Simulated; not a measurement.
# Cu2CaS2, a composed functional: a self-consistent calculation at fixed positions

Program: an electronic-structure code (development build), plane waves with its own PAW datasets. The cell is strained, with displaced atoms. It was generated, and needn't be a real material.

## Input

Lengths are in Å, energies in eV and positions fractional. Keys for the starting density, mixing and convergence are left out.

```yaml
crystal:
  lattice:
    - [2.04234, 3.418813, -0.042891]
    - [-1.895619, 3.334103, -0.015575]
    - [-0.045224, -0.055885, 6.568481]
  atoms:
    - { symbol: Cu, position: [0.386101, 0.334167, 0.368602], spin: 1.0 }
    - { symbol: Cu, position: [0.65617, 0.66789, 0.632533], spin: 1.0 }
    - { symbol: Ca, position: [0.007518, 0.953448, 0.977579], spin: 0.0 }
    - { symbol: S, position: [0.322159, 0.346397, 0.726756], spin: 0.0 }
    - { symbol: S, position: [0.674368, 0.651781, 0.266032], spin: 0.0 }
kpoints:
  mp_grid: { grid: [3, 3, 2], shift: [0, 0, 0] }
magnetization:
  spin_polarized: true
scf:
  occupations: { method: fermi_dirac }
hamiltonian:
  pseudopotentials: { kind: paw }
  xc:
    exchange: pbe
    correlation: pbe
    exx: { coeff: 0.353, omega: 0.325 }
basis:
  ecutwfc: 420
```

## Result

The hybrid ran on the mesh above. Its free energy and density were then corrected to a 5×5×3 mesh, by adding the change that a PBE run showed between the two meshes.

- Free energy: -16876.4656 eV per cell, -3375.2931 eV per atom (its zero depends on the PAW datasets)
- Valence electrons: 60
- k-points at the start of the run: 10
- Spin: collinear, with every site's spin moment under 0.01 μB

Electrons near each atom are the smooth valence density's integral over a sphere (radii in Å: Cu 1.40, Ca 1.40, S 1.32). The spheres may overlap, only waves up to 11 Å⁻¹ are summed, and the values aren't ionic charges.

| Atom | Electrons |
|---|---|
| Cu 1 | 18.82 |
| Cu 2 | 18.78 |
| Ca 3 | 8.45 |
| S 4 | 5.58 |
| S 5 | 5.55 |

Long-wave Fourier components of the smooth valence density, as its integral over the cell times exp(-iG·r), in electrons:

| h k l | d, Å | Re | Im |
|---|---|---|---|
| 0 0 1 | 6.567 | -17.0 | 1.21 |
| 1 0 0 | 3.465 | -17.1 | 2.39 |
| 1 1 0 | 3.374 | -6.80 | 2.81 |
| 0 1 0 | 3.337 | -13.1 | 1.85 |
| 0 0 2 | 3.284 | -2.92 | 1.45 |
| 1 0 -1 | 3.090 | 30.3 | -4.85 |
| 1 0 1 | 3.039 | 7.60 | 1.12 |
| 1 1 -1 | 3.022 | -3.48 | 2.49 |
| 1 1 1 | 2.981 | 27.3 | -1.88 |
| 0 1 1 | 2.979 | 0.78 | 2.55 |
| 0 1 -1 | 2.972 | 30.1 | 0.84 |
| 1 0 -2 | 2.408 | -11.5 | 0.73 |
| 1 1 -2 | 2.373 | 30.3 | -3.55 |
| 1 0 2 | 2.360 | 25.7 | -1.82 |

This state isn't known to be the ground state.
